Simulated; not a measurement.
# SeSr, r2SCAN: a self-consistent calculation at fixed positions

Program: an electronic-structure code (development build), plane waves with its own PAW datasets. The cell is a known structure type with other elements put in, then strained and with its atoms displaced. It was generated, and needn't be a real material.

## Input

Lengths are in Å, energies in eV and positions fractional. Keys for the starting density, mixing and convergence are left out.

```yaml
crystal:
  lattice:
    - [-0.00353, 3.121566, 3.126249]
    - [3.126152, -0.003331, 3.12605]
    - [3.129217, 3.124432, -0.006396]
  atoms:
    - { symbol: Se, position: [0.470891, 0.496653, 0.562477] }
    - { symbol: Sr, position: [0.053534, 0.958397, 0.973529] }
kpoints:
  mp_grid: { grid: [5, 5, 5], shift: [0.5, 0.0, 0.0] }
magnetization:
  spin_polarized: false
scf:
  occupations: { method: fermi_dirac, width: 0.0753 }
  lower_state_search: "off"
hamiltonian:
  pseudopotentials: { kind: paw }
  xc: r2scan
basis:
  ecutwfc: 500
```

## Result

- Free energy: -9037.6902 eV per cell, -4518.8451 eV per atom (its zero depends on the PAW datasets)
- Energy extrapolated to zero smearing: -9037.6902 eV per cell
- Valence electrons: 26
- k-points at the start of the run: 63
- Spin: not polarised

Electrons near each atom are the smooth valence density's integral over a sphere (radii in Å: Se 1.40, Sr 1.40). The spheres may overlap, only waves up to 11 Å⁻¹ are summed, and the values aren't ionic charges.

| Atom | Electrons |
|---|---|
| Se 1 | 15.18 |
| Sr 2 | 8.05 |

Long-wave Fourier components of the smooth valence density, as the integral over the cell of the density times exp(-iG·r), in electrons:

| h k l | d, Å | Re | Im |
|---|---|---|---|
| 0 0 1 | 3.616 | -5.79 | 5.64 |
| 1 0 0 | 3.612 | -6.77 | -4.10 |
| 0 1 0 | 3.612 | -6.85 | 1.20 |
| 1 1 1 | 3.607 | -6.46 | 2.82 |
| 0 1 1 | 3.129 | 14.9 | -2.13 |
| 1 1 0 | 3.129 | 15.9 | 1.94 |
| 1 0 1 | 3.125 | 15.8 | -3.17 |
| 1 0 -1 | 2.215 | 9.71 | 3.25 |
| 0 1 -1 | 2.213 | 10.7 | 3.71 |
| 1 -1 0 | 2.211 | 10.8 | -0.25 |
| 1 1 2 | 2.211 | 9.92 | -3.95 |
| 1 2 1 | 2.211 | 11.1 | -0.43 |
| 2 1 1 | 2.209 | 11.3 | -0.75 |
| 1 1 -1 | 1.889 | -4.04 | -4.57 |

This state isn't known to be the ground state.
